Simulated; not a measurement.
# Sb4In2Ce2Ca2Ti2O6, PBE: a self-consistent calculation at fixed positions

Program: an electronic-structure code (development build), plane waves with its own PAW datasets. The cell is a stack of two films. It was generated, and needn't be a real material.

## Input

Lengths are in Å, energies in eV and positions fractional. Keys for the starting density, mixing and convergence are left out.

```yaml
crystal:
  lattice:
    - [4.047636, 0.089224, 0.094571]
    - [-0.128549, -4.971805, -0.021693]
    - [0.37957, 0.071363, 16.515134]
  atoms:
    - { symbol: Sb, position: [0.498677, 0.982872, 0.269577] }
    - { symbol: Sb, position: [0.997094, 0.47365, 0.268384] }
    - { symbol: In, position: [0.496223, 0.968632, 0.592414] }
    - { symbol: In, position: [0.005289, 0.474538, 0.593372] }
    - { symbol: Sb, position: [0.493199, 0.479771, 0.056698] }
    - { symbol: Sb, position: [0.003119, 0.970797, 0.480459] }
    - { symbol: Ce, position: [0.502199, 0.467753, 0.424968] }
    - { symbol: Ce, position: [0.993298, 0.98058, 0.111637] }
    - { symbol: Ca, position: [0.487591, 0.589649, 0.774046] }
    - { symbol: Ca, position: [0.496807, 0.088676, 0.935965] }
    - { symbol: Ti, position: [0.991808, 0.096047, 0.773049] }
    - { symbol: Ti, position: [0.996006, 0.596599, 0.932982] }
    - { symbol: O, position: [0.987792, 0.842369, 0.692802] }
    - { symbol: O, position: [0.995823, 0.338339, 0.8551] }
    - { symbol: O, position: [0.984057, 0.346167, 0.690611] }
    - { symbol: O, position: [0.990079, 0.852247, 0.854144] }
    - { symbol: O, position: [0.479582, 0.096012, 0.774255] }
    - { symbol: O, position: [0.498438, 0.593082, 0.933606] }
kpoints:
  mp_grid: { grid: [5, 4, 1], shift: [0.5, 0.5, 0.0] }
magnetization:
  spin_polarized: false
scf:
  occupations: { method: fermi_dirac }
  lower_state_search: "off"
hamiltonian:
  pseudopotentials: { kind: paw }
  xc: pbe
basis:
  ecutwfc: 420
```

## Result

- Free energy: -62332.8098 eV per cell, -3462.9339 eV per atom (its zero depends on the PAW datasets)
- Energy extrapolated to zero smearing: -62332.4859 eV per cell
- Valence electrons: 190
- k-points at the start of the run: 10
- Spin: not polarised

Electrons near each atom are the smooth valence density's integral over a sphere (radii in Å: Sb 1.40, In 1.40, Ce 1.40, Ca 1.40, Ti 1.40, O 0.95). The spheres may overlap, only waves up to 11 Å⁻¹ are summed, and the values aren't ionic charges.

| Atom | Electrons |
|---|---|
| Sb 1 | 13.05 |
| Sb 2 | 13.06 |
| In 3 | 11.48 |
| In 4 | 12.16 |
| Sb 5 | 13.30 |
| Sb 6 | 13.26 |
| Ce 7 | 9.31 |
| Ce 8 | 9.33 |
| Ca 9 | 8.43 |
| Ca 10 | 8.60 |
| Ti 11 | 12.93 |
| Ti 12 | 12.05 |
| O 13 | 5.68 |
| O 14 | 5.84 |
| O 15 | 5.92 |
| O 16 | 5.82 |
| O 17 | 5.71 |
| O 18 | 5.77 |

Long-wave Fourier components of the smooth valence density, as its integral over the cell times exp(-iG·r), in electrons:

| h k l | d, Å | Re | Im |
|---|---|---|---|
| 0 0 1 | 16.501 | 5.18 | 23.9 |
| 0 0 2 | 8.251 | -4.67 | 7.15 |
| 0 0 3 | 5.500 | -1.69 | 13.2 |
| 0 1 0 | 4.968 | 0.48 | -0.57 |
| 0 1 -1 | 4.766 | -15.3 | -3.07 |
| 0 1 1 | 4.747 | -12.4 | 6.09 |
| 0 1 -2 | 4.269 | -9.16 | 12.4 |
| 0 1 2 | 4.243 | -10.6 | 3.08 |
| 0 0 4 | 4.125 | 17.1 | -10.9 |
| 1 0 0 | 4.041 | 14.3 | -0.07 |
| 1 0 1 | 3.967 | -10.8 | 14.7 |
| 1 0 -1 | 3.884 | -10.6 | -14.2 |
| 0 1 -3 | 3.700 | -12.6 | 4.42 |
| 1 0 2 | 3.697 | -9.84 | -2.97 |

This state isn't known to be the ground state.
